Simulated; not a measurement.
# Rb2PtBr6, a composed functional: a self-consistent calculation at fixed positions

Program: an electronic-structure code (development build), plane waves with its own PAW datasets. The cell is a known structure type with other elements put in, then strained and with its atoms displaced. It was generated, and needn't be a real material.

## Input

Lengths are in Å, energies in eV and positions fractional. Keys for the starting density, mixing and convergence are left out.

```yaml
crystal:
  lattice:
    - [0.313582, 4.935569, 5.02365]
    - [5.267819, 0.038287, 5.298945]
    - [5.258662, 5.201707, 0.047444]
  atoms:
    - { symbol: Rb, position: [0.258364, 0.240806, 0.23858] }
    - { symbol: Rb, position: [0.76563, 0.729471, 0.76124] }
    - { symbol: Pt, position: [0.00831, 0.00932, 0.008377] }
    - { symbol: Br, position: [0.764735, 0.240454, 0.230741] }
    - { symbol: Br, position: [0.233542, 0.758535, 0.248933] }
    - { symbol: Br, position: [0.221513, 0.759207, 0.77021] }
    - { symbol: Br, position: [0.774928, 0.225743, 0.779917] }
    - { symbol: Br, position: [0.250521, 0.240497, 0.762784] }
    - { symbol: Br, position: [0.773976, 0.756331, 0.226256] }
kpoints:
  mp_grid: { grid: [3, 3, 3], shift: [0.0, 0.0, 0.5] }
magnetization:
  spin_polarized: false
scf:
  occupations: { method: fermi_dirac }
  lower_state_search: "off"
hamiltonian:
  pseudopotentials: { kind: paw }
  xc:
    exchange: { pbe: { weight: 1.0, kappa: 0.668, mu: 0.2043 } }
    correlation: pbe
basis:
  ecutwfc: 420
```

## Result

- Free energy: -35652.6936 eV per cell, -3961.4104 eV per atom (its zero depends on the PAW datasets)
- Energy extrapolated to zero smearing: -35652.6928 eV per cell
- Valence electrons: 78
- k-points at the start of the run: 14
- Spin: not polarised

Electrons near each atom are the smooth valence density's integral over a sphere (radii in Å: Rb 1.40, Pt 1.40, Br 1.40). The spheres may overlap, only waves up to 11 Å⁻¹ are summed, and the values aren't ionic charges.

| Atom | Electrons |
|---|---|
| Rb 1 | 7.45 |
| Rb 2 | 7.46 |
| Pt 3 | 17.32 |
| Br 4 | 6.24 |
| Br 5 | 6.20 |
| Br 6 | 6.10 |
| Br 7 | 6.23 |
| Br 8 | 6.13 |
| Br 9 | 6.08 |

Long-wave Fourier components of the smooth valence density, as its integral over the cell times exp(-iG·r), in electrons:

| h k l | d, Å | Re | Im |
|---|---|---|---|
| 1 1 1 | 6.033 | 16.6 | -2.56 |
| 0 1 0 | 5.971 | 17.4 | -0.84 |
| 0 0 1 | 5.963 | 20.3 | -0.86 |
| 1 0 0 | 5.557 | 19.2 | -0.86 |
| 1 1 0 | 5.126 | 11.9 | -0.51 |
| 0 1 1 | 5.091 | 12.0 | -2.85 |
| 1 0 1 | 5.038 | 12.1 | 0.58 |
| 1 2 1 | 3.736 | 14.8 | -1.95 |
| 1 1 2 | 3.698 | 15.0 | -1.59 |
| 0 1 -1 | 3.682 | 15.2 | 0.02 |
| 2 1 1 | 3.511 | 14.5 | -1.11 |
| 1 0 -1 | 3.500 | 15.0 | 0.19 |
| 1 -1 0 | 3.475 | 14.7 | -1.94 |
| 1 2 2 | 3.167 | 10.7 | -3.12 |

This state isn't known to be the ground state.
